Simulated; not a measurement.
# Sn4Zr2, r2SCAN: a self-consistent calculation at fixed positions

Program: an electronic-structure code (development build), plane waves with its own PAW datasets. The cell is a known structure type with other elements put in, at an estimated volume, with no exact symmetry. It was generated, and needn't be a real material.

## Input

Lengths are in Å, energies in eV and positions fractional. Keys for the starting density, mixing and convergence are left out.

```yaml
crystal:
  lattice:
    - [4.16915143, 0.07347639, -0.10862029]
    - [1.93938882, -8.03421069, -0.10898229]
    - [0.1077981, -0.02745856, -4.02270447]
  atoms:
    - { symbol: Sn, position: [0.756235, 0.503537, 0.805554] }
    - { symbol: Sn, position: [0.264756, 0.490606, 0.309073] }
    - { symbol: Zr, position: [0.08512, 0.806848, 0.708869] }
    - { symbol: Zr, position: [0.905889, 0.241962, 0.271232] }
    - { symbol: Sn, position: [0.461873, 0.140388, 0.732165] }
    - { symbol: Sn, position: [0.590366, 0.89925, 0.290252] }
kpoints:
  mp_grid: { grid: [5, 3, 5], shift: [0.5, 0.0, 0.5] }
magnetization:
  spin_polarized: false
scf:
  occupations: { method: fermi_dirac, width: 0.0223 }
  lower_state_search: "off"
hamiltonian:
  pseudopotentials: { kind: paw }
  xc: r2scan
basis:
  ecutwfc: 500
```

## Result

- Free energy: -32545.6452 eV per cell, -5424.2742 eV per atom (its zero depends on the PAW datasets)
- Energy extrapolated to zero smearing: -32545.6437 eV per cell
- Valence electrons: 80
- k-points at the start of the run: 38
- Spin: not polarised

Electrons near each atom are the smooth valence density's integral over a sphere (radii in Å: Sn 1.40, Zr 1.40). The spheres may overlap, only waves up to 11 Å⁻¹ are summed, and the values aren't ionic charges.

| Atom | Electrons |
|---|---|
| Sn 1 | 12.46 |
| Sn 2 | 12.49 |
| Zr 3 | 9.99 |
| Zr 4 | 10.14 |
| Sn 5 | 12.50 |
| Sn 6 | 12.52 |

Long-wave Fourier components of the smooth valence density, as its integral over the cell times exp(-iG·r), in electrons:

| h k l | d, Å | Re | Im |
|---|---|---|---|
| 0 1 0 | 8.066 | -2.86 | -3.44 |
| 1 0 0 | 4.066 | -5.56 | 3.54 |
| 0 2 0 | 4.033 | 7.37 | 4.84 |
| 0 0 1 | 4.018 | -6.96 | 0.07 |
| 1 1 0 | 3.996 | -7.65 | 3.98 |
| 0 1 1 | 3.618 | -4.66 | -0.52 |
| 0 1 -1 | 3.575 | -1.55 | -1.67 |
| 1 -1 0 | 3.351 | -10.5 | -0.64 |
| 1 2 0 | 3.236 | -13.1 | 5.08 |
| 1 0 1 | 2.930 | -1.95 | 4.90 |
| 1 1 1 | 2.914 | 2.48 | -4.85 |
| 0 2 1 | 2.868 | 13.4 | -4.57 |
| 0 2 -1 | 2.825 | -10.8 | -0.03 |
| 1 0 -1 | 2.792 | 4.00 | 5.05 |

This state isn't known to be the ground state.
